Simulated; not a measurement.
# Ta2O6Cs2, a composed functional: a self-consistent calculation at fixed positions

Program: an electronic-structure code (development build), plane waves with its own PAW datasets. The cell is a known structure type with other elements put in, then strained and with its atoms displaced. It was generated, and needn't be a real material.

## Input

Lengths are in Å, energies in eV and positions fractional. Keys for the starting density, mixing and convergence are left out.

```yaml
crystal:
  lattice:
    - [6.230448, 0.103577, 0.126986]
    - [-3.025524, 5.5025, -0.084413]
    - [0.045223, -3.722834, 5.290881]
  atoms:
    - { symbol: Ta, position: [0.975535, 0.958588, 0.967991] }
    - { symbol: Ta, position: [0.519357, 0.034346, 0.572632] }
    - { symbol: O, position: [0.834748, 0.513595, 0.73385] }
    - { symbol: O, position: [0.19935, 0.016344, 0.706124] }
    - { symbol: O, position: [0.692407, 0.897928, 0.72479] }
    - { symbol: O, position: [0.785722, 0.972415, 0.288283] }
    - { symbol: O, position: [0.181707, 0.538221, 0.259217] }
    - { symbol: O, position: [0.267467, 0.005848, 0.211453] }
    - { symbol: Cs, position: [0.228942, 0.535186, 0.790149] }
    - { symbol: Cs, position: [0.721449, 0.541069, 0.31122] }
kpoints:
  mp_grid: { grid: [4, 4, 4], shift: [0.0, 0.0, 0.0] }
magnetization:
  spin_polarized: false
scf:
  occupations: { method: gaussian, width: 0.026 }
  lower_state_search: "off"
hamiltonian:
  pseudopotentials: { kind: paw }
  xc: { exchange: { slater: 0.12, rpbe: 0.88 }, correlation: pbesol }
basis:
  ecutwfc: 420
```

## Result

- Free energy: -34566.8917 eV per cell, -3456.6892 eV per atom (its zero depends on the PAW datasets)
- Energy extrapolated to zero smearing: -34566.8917 eV per cell
- Valence electrons: 80
- k-points at the start of the run: 36
- Spin: not polarised

Electrons near each atom are the smooth valence density's integral over a sphere (radii in Å: Ta 1.40, O 0.95, Cs 1.40). The spheres may overlap, only waves up to 11 Å⁻¹ are summed, and the values aren't ionic charges.

| Atom | Electrons |
|---|---|
| Ta 1 | 10.74 |
| Ta 2 | 10.56 |
| O 3 | 5.63 |
| O 4 | 5.57 |
| O 5 | 5.63 |
| O 6 | 5.48 |
| O 7 | 5.43 |
| O 8 | 5.48 |
| Cs 9 | 6.81 |
| Cs 10 | 6.80 |

Long-wave Fourier components of the smooth valence density, as its integral over the cell times exp(-iG·r), in electrons:

| h k l | d, Å | Re | Im |
|---|---|---|---|
| 0 0 1 | 5.274 | -3.24 | 6.22 |
| 1 0 0 | 5.253 | 5.26 | 2.00 |
| 0 1 -1 | 5.253 | 0.73 | -1.28 |
| 1 -1 0 | 5.013 | 0.18 | -2.44 |
| 0 1 0 | 4.526 | 16.5 | 8.18 |
| 1 -1 1 | 4.516 | 13.7 | -1.93 |
| 1 0 -1 | 4.454 | 16.3 | -4.10 |
| 1 0 1 | 3.262 | 9.82 | -4.67 |
| 0 1 -2 | 3.234 | 11.5 | 5.08 |
| 1 1 -1 | 3.228 | 10.2 | 7.04 |
| 1 -2 1 | 3.136 | 10.4 | -0.28 |
| 1 -1 -1 | 3.124 | 8.95 | 1.59 |
| 2 -1 0 | 3.112 | 7.11 | 3.70 |
| 1 -1 2 | 2.772 | -3.14 | 5.70 |

This state isn't known to be the ground state.
